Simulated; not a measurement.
# Sn4Si2As10, PBE: a self-consistent calculation at fixed positions

Program: an electronic-structure code (development build), plane waves with its own PAW datasets. The cell is a slab in vacuum. It was generated, and needn't be a real material.

## Input

Lengths are in Å, energies in eV and positions fractional. Keys for the starting density, mixing and convergence are left out.

```yaml
crystal:
  lattice:
    - [5.324361, 0.0, 0.0]
    - [4.2e-05, 10.88761, 0.0]
    - [0.0, 0.0, 21.40256555]
  atoms:
    - { symbol: Sn, position: [0.626368, 0.564797, 0.39415957] }
    - { symbol: Sn, position: [0.091202, 0.213, 0.39686112] }
    - { symbol: Sn, position: [0.108089, 0.687372, 0.48347273] }
    - { symbol: Sn, position: [0.612245, 0.051207, 0.48862358] }
    - { symbol: Si, position: [0.869009, 0.378385, 0.55728501] }
    - { symbol: Si, position: [0.399745, 0.398046, 0.56728827] }
    - { symbol: As, position: [0.352814, 0.892715, 0.56727904] }
    - { symbol: As, position: [0.894092, 0.8869, 0.55967178] }
    - { symbol: As, position: [0.114126, 0.946452, 0.42109265] }
    - { symbol: As, position: [0.596904, 0.167306, 0.58758756] }
    - { symbol: As, position: [0.680292, 0.279052, 0.4473109] }
    - { symbol: As, position: [0.651516, 0.587741, 0.52169305] }
    - { symbol: As, position: [0.063995, 0.450426, 0.44966569] }
    - { symbol: As, position: [0.085881, 0.148329, 0.53617995] }
    - { symbol: As, position: [0.622729, 0.784453, 0.41408652] }
    - { symbol: As, position: [0.14609, 0.61643, 0.60584043] }
kpoints:
  mp_grid: { grid: [4, 2, 1], shift: [0.0, 0.5, 0.0] }
magnetization:
  spin_polarized: false
scf:
  occupations: { method: fermi_dirac }
hamiltonian:
  pseudopotentials: { kind: paw }
  xc: pbe
basis:
  ecutwfc: 420
efield:
  axis: 3
  dipole_correction: true
  amplitude: -0.233
```

## Result

- Free energy: -73919.1219 eV per cell, -4619.9451 eV per atom (its zero depends on the PAW datasets)
- Energy extrapolated to zero smearing: -73918.9156 eV per cell
- Valence electrons: 214
- k-points at the start of the run: 4
- Spin: not polarised

Electrons near each atom are the smooth valence density's integral over a sphere (radii in Å: Sn 1.40, Si 1.40, As 1.40). The spheres may overlap, only waves up to 11 Å⁻¹ are summed, and the values aren't ionic charges.

| Atom | Electrons |
|---|---|
| Sn 1 | 12.26 |
| Sn 2 | 12.18 |
| Sn 3 | 12.23 |
| Sn 4 | 12.38 |
| Si 5 | 3.13 |
| Si 6 | 2.99 |
| As 7 | 13.85 |
| As 8 | 13.87 |
| As 9 | 13.64 |
| As 10 | 13.93 |
| As 11 | 14.02 |
| As 12 | 13.94 |
| As 13 | 13.98 |
| As 14 | 13.80 |
| As 15 | 13.88 |
| As 16 | 13.69 |

Long-wave Fourier components of the smooth valence density, as its integral over the cell times exp(-iG·r), in electrons:

| h k l | d, Å | Re | Im |
|---|---|---|---|
| 0 0 1 | 21.403 | -191 | -6.47 |
| 0 1 0 | 10.888 | 8.23 | 7.58 |
| 0 0 2 | 10.701 | 133 | 9.57 |
| 0 1 1 | 9.704 | -11.9 | -0.12 |
| 0 1 -1 | 9.704 | -5.48 | -12.5 |
| 0 1 2 | 7.632 | 14.4 | -8.75 |
| 0 1 -2 | 7.632 | 3.83 | 15.0 |
| 0 0 3 | 7.134 | -59.4 | -7.86 |
| 0 1 3 | 5.967 | -13.2 | 17.1 |
| 0 1 -3 | 5.967 | -1.51 | -15.7 |
| 0 2 0 | 5.444 | -1.92 | -20.1 |
| 0 0 4 | 5.351 | -4.42 | 2.47 |
| 1 0 0 | 5.324 | 11.4 | 8.39 |
| 0 2 1 | 5.276 | 8.05 | 20.1 |

This state isn't known to be the ground state.
